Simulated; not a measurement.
# B2Br2F2, PBEsol: a self-consistent calculation at fixed positions

Program: an electronic-structure code (development build), plane waves with its own PAW datasets. The cell is a known structure type with other elements put in, at an estimated volume. It was generated, and needn't be a real material.

## Input

Lengths are in Å, energies in eV and positions fractional. Keys for the starting density, mixing and convergence are left out.

```yaml
crystal:
  lattice:
    - [3.688333, 0.0, 0.0]
    - [0.0, 3.688333, 0.0]
    - [0.0, 0.0, 6.697237]
  atoms:
    - { symbol: B, position: [0.0, 0.5, 0.195] }
    - { symbol: B, position: [0.5, 0.0, 0.805] }
    - { symbol: Br, position: [0.0, 0.5, 0.65] }
    - { symbol: Br, position: [0.5, 0.0, 0.35] }
    - { symbol: F, position: [0.5, 0.5, 0.0] }
    - { symbol: F, position: [0.0, 0.0, 0.0] }
kpoints:
  mp_grid: { grid: [5, 5, 3], shift: [0.0, 0.0, 0.5] }
magnetization:
  spin_polarized: false
scf:
  occupations: { method: fermi_dirac }
  lower_state_search: "off"
hamiltonian:
  pseudopotentials: { kind: paw }
  xc: pbesol
basis:
  ecutwfc: 420
```

## Result

- Free energy: -7369.6879 eV per cell, -1228.2813 eV per atom (its zero depends on the PAW datasets)
- Energy extrapolated to zero smearing: -7369.6174 eV per cell
- Valence electrons: 34
- k-points at the start of the run: 12
- Spin: not polarised

Electrons near each atom are the smooth valence density's integral over a sphere (radii in Å: B 1.15, Br 1.40, F 0.96). The spheres may overlap, only waves up to 11 Å⁻¹ are summed, and the values aren't ionic charges.

| Atom | Electrons |
|---|---|
| B 1 | 1.78 |
| B 2 | 1.78 |
| Br 3 | 5.87 |
| Br 4 | 5.87 |
| F 5 | 6.56 |
| F 6 | 6.56 |

Long-wave Fourier components of the smooth valence density, as its integral over the cell times exp(-iG·r), in electrons:

| h k l | d, Å | Re | Im |
|---|---|---|---|
| 0 0 1 | 6.697 | 8.09 | 0.00 |
| 0 0 2 | 3.349 | 7.26 | 0.00 |
| 0 1 1 | 3.231 | 0.00 | -2.87 |
| 0 1 -1 | 3.231 | 0.00 | 2.87 |
| 1 0 1 | 3.231 | 0.00 | 2.87 |
| 1 0 -1 | 3.231 | 0.00 | -2.87 |
| 1 1 0 | 2.608 | 4.36 | 0.00 |
| 1 -1 0 | 2.608 | 4.36 | 0.00 |
| 0 1 2 | 2.479 | 0.00 | 4.09 |
| 0 1 -2 | 2.479 | 0.00 | -4.09 |
| 1 0 2 | 2.479 | 0.00 | -4.09 |
| 1 0 -2 | 2.479 | 0.00 | 4.09 |
| 1 1 1 | 2.430 | 11.1 | 0.00 |
| 1 1 -1 | 2.430 | 11.1 | 0.00 |

This state isn't known to be the ground state.
